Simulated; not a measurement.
# HoGeS4Li2, PBEsol: a self-consistent calculation at fixed positions

Program: an electronic-structure code (development build), plane waves with its own PAW datasets. The cell is a known structure type with other elements put in, at an estimated volume. It was generated, and needn't be a real material.

## Input

Lengths are in Å, energies in eV and positions fractional. Keys for the starting density, mixing and convergence are left out.

```yaml
crystal:
  lattice:
    - [-3.194094, 3.194094, 3.755977]
    - [3.194094, -3.194094, 3.755977]
    - [3.194094, 3.194094, -3.755977]
  atoms:
    - { symbol: Ho, position: [0.0, 0.0, 0.0] }
    - { symbol: Ge, position: [0.5, 0.5, 0.0] }
    - { symbol: S, position: [0.46722, 0.46722, 0.60724] }
    - { symbol: S, position: [0.53278, 0.14002, 0.0] }
    - { symbol: S, position: [0.85998, 0.85998, 0.39276] }
    - { symbol: S, position: [0.14002, 0.53278, 0.0] }
    - { symbol: Li, position: [0.75, 0.25, 0.5] }
    - { symbol: Li, position: [0.25, 0.75, 0.5] }
kpoints:
  mp_grid: { grid: [4, 4, 4], shift: [0.0, 0.0, 0.0] }
magnetization:
  spin_polarized: false
scf:
  occupations: { method: tetrahedron }
  lower_state_search: "off"
hamiltonian:
  pseudopotentials: { kind: paw }
  xc: pbesol
basis:
  ecutwfc: 420
```

## Result

- Free energy: -19413.9185 eV per cell, -2426.7398 eV per atom (its zero depends on the PAW datasets)
- Valence electrons: 65
- k-points at the start of the run: 13
- Spin: not polarised

Electrons near each atom are the smooth valence density's integral over a sphere (radii in Å: Ho 1.40, Ge 1.40, S 1.32, Li 1.40). The spheres may overlap, only waves up to 11 Å⁻¹ are summed, and the values aren't ionic charges.

| Atom | Electrons |
|---|---|
| Ho 1 | 18.87 |
| Ge 2 | 13.70 |
| S 3 | 5.46 |
| S 4 | 5.46 |
| S 5 | 5.46 |
| S 6 | 5.46 |
| Li 7 | 3.00 |
| Li 8 | 3.00 |

Long-wave Fourier components of the smooth valence density, as its integral over the cell times exp(-iG·r), in electrons:

| h k l | d, Å | Re | Im |
|---|---|---|---|
| 0 1 0 | 4.866 | 2.45 | 0.00 |
| 0 1 -1 | 4.866 | 2.45 | 0.00 |
| 1 0 0 | 4.866 | 2.45 | 0.00 |
| 1 0 -1 | 4.866 | 2.45 | 0.00 |
| 0 0 1 | 4.517 | 25.5 | 0.00 |
| 1 -1 0 | 4.517 | 25.5 | 0.00 |
| 1 1 -1 | 3.756 | 15.2 | 0.00 |
| 1 -1 1 | 3.194 | 18.7 | 0.00 |
| 1 -1 -1 | 3.194 | 18.7 | 0.00 |
| 0 2 -1 | 2.888 | 25.9 | -7.87 |
| 1 1 0 | 2.888 | 25.9 | 7.87 |
| 1 1 -2 | 2.888 | 25.9 | 7.87 |
| 2 0 -1 | 2.888 | 25.9 | -7.87 |
| 0 1 1 | 2.670 | 4.76 | -4.36 |

This state isn't known to be the ground state.
